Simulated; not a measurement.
# H2Ca, r2SCAN: a self-consistent calculation at fixed positions

Program: an electronic-structure code (development build), plane waves with its own PAW datasets. The cell is a known structure type with other elements put in, then strained and with its atoms displaced. It was generated, and needn't be a real material.

## Input

Lengths are in Å, energies in eV and positions fractional. Keys for the starting density, mixing and convergence are left out.

```yaml
crystal:
  lattice:
    - [0.085704, 2.660656, 2.68984]
    - [2.667727, -0.015521, 2.791065]
    - [2.594802, 2.688957, 0.057404]
  atoms:
    - { symbol: H, position: [0.239352, 0.265138, 0.233816] }
    - { symbol: H, position: [0.697978, 0.752411, 0.767402] }
    - { symbol: Ca, position: [0.049887, 0.944618, 0.045094] }
kpoints:
  mp_grid: { grid: [6, 6, 6], shift: [0.0, 0.5, 0.5] }
magnetization:
  spin_polarized: false
scf:
  occupations: { method: fermi_dirac }
  lower_state_search: "off"
hamiltonian:
  pseudopotentials: { kind: paw }
  xc: r2scan
basis:
  ecutwfc: 500
```

## Result

- Free energy: -1855.1509 eV per cell, -618.3836 eV per atom (its zero depends on the PAW datasets)
- Energy extrapolated to zero smearing: -1855.1509 eV per cell
- Valence electrons: 12
- k-points at the start of the run: 108
- Spin: not polarised

Electrons near each atom are the smooth valence density's integral over a sphere (radii in Å: H 0.66, Ca 1.40). The spheres may overlap, only waves up to 11 Å⁻¹ are summed, and the values aren't ionic charges.

| Atom | Electrons |
|---|---|
| H 1 | 0.69 |
| H 2 | 0.71 |
| Ca 3 | 8.52 |

Long-wave Fourier components of the smooth valence density, as the integral over the cell of the density times exp(-iG·r), in electrons:

| h k l | d, Å | Re | Im |
|---|---|---|---|
| 0 1 0 | 3.143 | 5.46 | 1.99 |
| 1 1 1 | 3.120 | 5.78 | -1.41 |
| 0 0 1 | 3.029 | 5.66 | -1.57 |
| 1 0 0 | 2.987 | 5.16 | -1.73 |
| 1 1 0 | 2.708 | 3.59 | -0.04 |
| 1 0 1 | 2.682 | 2.69 | -3.18 |
| 0 1 1 | 2.585 | 3.41 | 0.40 |
| 1 2 1 | 1.928 | 4.37 | 0.42 |
| 0 1 -1 | 1.921 | 3.69 | 1.96 |
| 2 1 1 | 1.890 | 3.66 | -1.45 |
| 1 1 2 | 1.867 | 3.69 | -1.52 |
| 1 -1 0 | 1.856 | 3.39 | -1.73 |
| 1 0 -1 | 1.816 | 3.89 | 0.08 |
| 1 2 0 | 1.659 | 2.51 | 0.95 |

This state isn't known to be the ground state.
